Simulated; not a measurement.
# LiCd, PBE: a self-consistent calculation at fixed positions

Program: an electronic-structure code (development build), plane waves with its own PAW datasets. The cell is a known structure type with other elements put in, then strained and with its atoms displaced. It was generated, and needn't be a real material.

## Input

Lengths are in Å, energies in eV and positions fractional. Keys for the starting density, mixing and convergence are left out.

```yaml
crystal:
  lattice:
    - [3.206067, -0.001186, 0.003258]
    - [-0.001186, 3.203578, 0.001083]
    - [0.003258, 0.001083, 3.197754]
  atoms:
    - { symbol: Li, position: [0.931579, 0.053309, 0.01984] }
    - { symbol: Cd, position: [0.507452, 0.510159, 0.495492] }
kpoints:
  mp_grid: { grid: [6, 6, 6], shift: [0.5, 0.5, 0.5] }
magnetization:
  spin_polarized: false
scf:
  occupations: { method: methfessel_paxton, width: 0.2353 }
  lower_state_search: "off"
hamiltonian:
  pseudopotentials: { kind: paw }
  xc: pbe
basis:
  ecutwfc: 420
```

## Result

- Free energy: -8459.5323 eV per cell, -4229.7661 eV per atom (its zero depends on the PAW datasets)
- Energy extrapolated to zero smearing: -8459.5310 eV per cell
- Valence electrons: 23
- k-points at the start of the run: 108
- Spin: not polarised

Electrons near each atom are the smooth valence density's integral over a sphere (radii in Å: Li 1.40, Cd 1.40). The spheres may overlap, only waves up to 11 Å⁻¹ are summed, and the values aren't ionic charges.

| Atom | Electrons |
|---|---|
| Li 1 | 2.95 |
| Cd 2 | 18.81 |

Long-wave Fourier components of the smooth valence density, as the integral over the cell of the density times exp(-iG·r), in electrons:

| h k l | d, Å | Re | Im |
|---|---|---|---|
| 1 0 0 | 3.206 | -12.3 | 1.49 |
| 0 1 0 | 3.204 | -12.2 | 0.24 |
| 0 0 1 | 3.198 | -12.1 | -0.65 |
| 1 -1 0 | 2.267 | 11.7 | 1.26 |
| 1 0 1 | 2.266 | 12.1 | 0.27 |
| 1 1 0 | 2.265 | 12.1 | -1.02 |
| 0 1 1 | 2.264 | 12.0 | -1.07 |
| 0 1 -1 | 2.262 | 12.1 | -1.30 |
| 1 0 -1 | 2.262 | 11.9 | 0.03 |
| 1 -1 1 | 1.850 | -7.16 | 0.47 |
| 1 1 1 | 1.850 | -6.86 | 0.64 |
| 1 -1 -1 | 1.849 | -7.41 | 1.20 |
| 1 1 -1 | 1.847 | -6.83 | 1.46 |
| 2 0 0 | 1.603 | 7.47 | 0.36 |

This state isn't known to be the ground state.
